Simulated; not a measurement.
# BaAlGeH, a composed functional: a self-consistent calculation at fixed positions

Program: an electronic-structure code (development build), plane waves with its own PAW datasets. The cell is a known structure type with other elements put in, at an estimated volume, with no exact symmetry. It was generated, and needn't be a real material.

## Input

Lengths are in Å, energies in eV and positions fractional. Keys for the starting density, mixing and convergence are left out.

```yaml
crystal:
  lattice:
    - [2.09175593, 3.85385588, -0.0315367]
    - [-2.16755151, 3.897617, 0.12096056]
    - [-0.1830762, 0.06198151, 5.34910698]
  atoms:
    - { symbol: Ba, position: [0.999223, 0.053896, 0.998943] }
    - { symbol: Al, position: [0.65277, 0.690396, 0.526126] }
    - { symbol: Ge, position: [0.345661, 0.325954, 0.449294] }
    - { symbol: H, position: [0.703188, 0.653922, 0.87591] }
kpoints:
  mp_grid: { grid: [5, 5, 4], shift: [0.0, 0.5, 0.0] }
magnetization:
  spin_polarized: false
scf:
  occupations: { method: fermi_dirac }
  lower_state_search: "off"
hamiltonian:
  pseudopotentials: { kind: paw }
  xc:
    exchange: { pbe: { weight: 1.0, kappa: 1.127, mu: 0.1732 } }
    correlation: lda
basis:
  ecutwfc: 420
```

## Result

- Free energy: -10844.4271 eV per cell, -2711.1068 eV per atom (its zero depends on the PAW datasets)
- Energy extrapolated to zero smearing: -10844.4263 eV per cell
- Valence electrons: 28
- k-points at the start of the run: 51
- Spin: not polarised

Electrons near each atom are the smooth valence density's integral over a sphere (radii in Å: Ba 1.40, Al 1.40, Ge 1.40, H 0.66). The spheres may overlap, only waves up to 11 Å⁻¹ are summed, and the values aren't ionic charges.

| Atom | Electrons |
|---|---|
| Ba 1 | 7.41 |
| Al 2 | 2.13 |
| Ge 3 | 13.09 |
| H 4 | 0.71 |

Long-wave Fourier components of the smooth valence density, as its integral over the cell times exp(-iG·r), in electrons:

| h k l | d, Å | Re | Im |
|---|---|---|---|
| 0 0 1 | 5.338 | -6.03 | -2.87 |
| 1 1 0 | 3.874 | -1.71 | 6.59 |
| 0 1 0 | 3.757 | -1.40 | -9.72 |
| 1 0 0 | 3.698 | -2.25 | -7.34 |
| 0 1 1 | 3.182 | 4.53 | 8.29 |
| 1 1 1 | 3.169 | 11.5 | -8.50 |
| 1 0 -1 | 3.114 | 12.4 | 6.33 |
| 1 1 -1 | 3.103 | 4.59 | -10.6 |
| 0 1 -1 | 2.973 | 10.5 | 6.00 |
| 1 0 1 | 2.971 | 5.57 | 9.26 |
| 0 0 2 | 2.669 | 10.1 | 6.03 |
| 0 1 2 | 2.254 | 2.35 | -8.68 |
| 1 2 0 | 2.226 | 9.64 | -0.88 |
| 1 1 2 | 2.221 | -5.10 | 2.43 |

This state isn't known to be the ground state.
